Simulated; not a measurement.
# Ru2Sr4O6, r2SCAN: a self-consistent calculation at fixed positions

Program: an electronic-structure code (development build), plane waves with its own PAW datasets. The cell is a slab in vacuum. It was generated, and needn't be a real material.

## Input

Lengths are in Å, energies in eV and positions fractional. Keys for the starting density, mixing and convergence are left out.

```yaml
crystal:
  lattice:
    - [3.567188, 0.0, 0.0]
    - [0.137691, -3.90346, 0.0]
    - [0.0, 0.0, 28.04446872]
  atoms:
    - { symbol: Ru, position: [0.648894, 0.904433, 0.45762122] }
    - { symbol: Ru, position: [0.123919, 0.394497, 0.69034082] }
    - { symbol: Sr, position: [0.032067, 0.383928, 0.39518963] }
    - { symbol: Sr, position: [0.662104, 0.836577, 0.62734824] }
    - { symbol: Sr, position: [0.635411, 0.900407, 0.30309007] }
    - { symbol: Sr, position: [0.091957, 0.435181, 0.53810789] }
    - { symbol: O, position: [0.081854, 0.368428, 0.31005228] }
    - { symbol: O, position: [0.605431, 0.898509, 0.53913671] }
    - { symbol: O, position: [0.521965, 0.963238, 0.40112506] }
    - { symbol: O, position: [0.104975, 0.371872, 0.62264739] }
    - { symbol: O, position: [0.592191, 0.420397, 0.46864549] }
    - { symbol: O, position: [0.173276, 0.897863, 0.69690993] }
kpoints:
  mp_grid: { grid: [5, 5, 1], shift: [0.5, 0.5, 0.0] }
magnetization:
  spin_polarized: false
scf:
  occupations: { method: fermi_dirac }
  lower_state_search: "off"
hamiltonian:
  pseudopotentials: { kind: paw }
  xc: r2scan
efield:
  axis: 3
  dipole_correction: true
basis:
  ecutwfc: 500
```

## Result

- Free energy: -29418.5034 eV per cell, -2451.5419 eV per atom (its zero depends on the PAW datasets)
- Energy extrapolated to zero smearing: -29418.3490 eV per cell
- Valence electrons: 108
- k-points at the start of the run: 13
- Spin: not polarised

Electrons near each atom are the smooth valence density's integral over a sphere (radii in Å: Ru 1.40, Sr 1.40, O 0.95). The spheres may overlap, only waves up to 11 Å⁻¹ are summed, and the values aren't ionic charges.

| Atom | Electrons |
|---|---|
| Ru 1 | 16.12 |
| Ru 2 | 15.38 |
| Sr 3 | 8.25 |
| Sr 4 | 8.18 |
| Sr 5 | 8.04 |
| Sr 6 | 8.14 |
| O 7 | 5.62 |
| O 8 | 5.65 |
| O 9 | 5.95 |
| O 10 | 5.76 |
| O 11 | 5.75 |
| O 12 | 5.67 |

Long-wave Fourier components of the smooth valence density, as its integral over the cell times exp(-iG·r), in electrons:

| h k l | d, Å | Re | Im |
|---|---|---|---|
| 0 0 1 | 28.044 | -73.7 | 5.74 |
| 0 0 2 | 14.022 | 8.99 | -1.95 |
| 0 0 3 | 9.348 | 20.7 | -9.98 |
| 0 0 4 | 7.011 | -2.22 | 18.7 |
| 0 0 5 | 5.609 | -20.3 | -16.0 |
| 0 0 6 | 4.674 | 10.8 | 5.47 |
| 0 0 7 | 4.006 | 14.9 | 2.93 |
| 0 1 0 | 3.904 | -0.04 | -1.14 |
| 0 1 1 | 3.866 | -0.41 | -9.49 |
| 0 1 -1 | 3.866 | -3.39 | 6.74 |
| 0 1 2 | 3.760 | 5.16 | 14.7 |
| 0 1 -2 | 3.760 | 5.80 | -2.71 |
| 0 1 3 | 3.602 | -7.96 | -11.1 |
| 0 1 -3 | 3.602 | -4.49 | -3.61 |

This state isn't known to be the ground state.
